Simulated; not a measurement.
# NiYb, PBE: a self-consistent calculation at fixed positions

Program: an electronic-structure code (development build), plane waves with its own PAW datasets. The cell is a known structure type with other elements put in, then strained and with its atoms displaced. It was generated, and needn't be a real material.

## Input

Lengths are in Å, energies in eV and positions fractional. Keys for the starting density, mixing and convergence are left out.

```yaml
crystal:
  lattice:
    - [3.216751, 0.137195, 0.111936]
    - [0.137195, 3.278978, 0.115527]
    - [0.111936, 0.115527, 3.241235]
  atoms:
    - { symbol: Ni, position: [0.047139, 0.043743, 0.034646] }
    - { symbol: Yb, position: [0.460442, 0.497942, 0.521811] }
kpoints:
  mp_grid: { grid: [6, 6, 6], shift: [0.5, 0.5, 0.5] }
magnetization:
  spin_polarized: false
scf:
  occupations: { method: fermi_dirac }
  lower_state_search: "off"
hamiltonian:
  pseudopotentials: { kind: paw }
  xc: pbe
basis:
  ecutwfc: 420
```

## Result

- Free energy: -19634.7816 eV per cell, -9817.3908 eV per atom (its zero depends on the PAW datasets)
- Energy extrapolated to zero smearing: -19634.7161 eV per cell
- Valence electrons: 42
- k-points at the start of the run: 108
- Spin: not polarised

Electrons near each atom are the smooth valence density's integral over a sphere (radii in Å: Ni 1.38, Yb 1.40). The spheres may overlap, only waves up to 11 Å⁻¹ are summed, and the values aren't ionic charges.

| Atom | Electrons |
|---|---|
| Ni 1 | 17.74 |
| Yb 2 | 22.35 |

Long-wave Fourier components of the smooth valence density, as its integral over the cell times exp(-iG·r), in electrons:

| h k l | d, Å | Re | Im |
|---|---|---|---|
| 0 1 0 | 3.265 | -3.57 | -4.09 |
| 0 0 1 | 3.230 | -3.17 | -0.71 |
| 1 0 0 | 3.203 | -3.08 | -8.33 |
| 1 1 0 | 2.385 | 23.5 | -2.85 |
| 0 1 1 | 2.376 | 24.3 | -7.36 |
| 1 0 1 | 2.352 | 24.0 | -4.28 |
| 0 1 -1 | 2.223 | 24.3 | 1.31 |
| 1 0 -1 | 2.204 | 23.4 | 4.01 |
| 1 -1 0 | 2.199 | 23.9 | 2.80 |
| 1 1 1 | 2.014 | -4.51 | -8.93 |
| 1 1 -1 | 1.835 | -0.86 | -7.52 |
| 1 -1 -1 | 1.818 | -0.50 | -2.01 |
| 1 -1 1 | 1.818 | -1.27 | -3.31 |
| 0 2 0 | 1.632 | 16.4 | -4.29 |

This state isn't known to be the ground state.
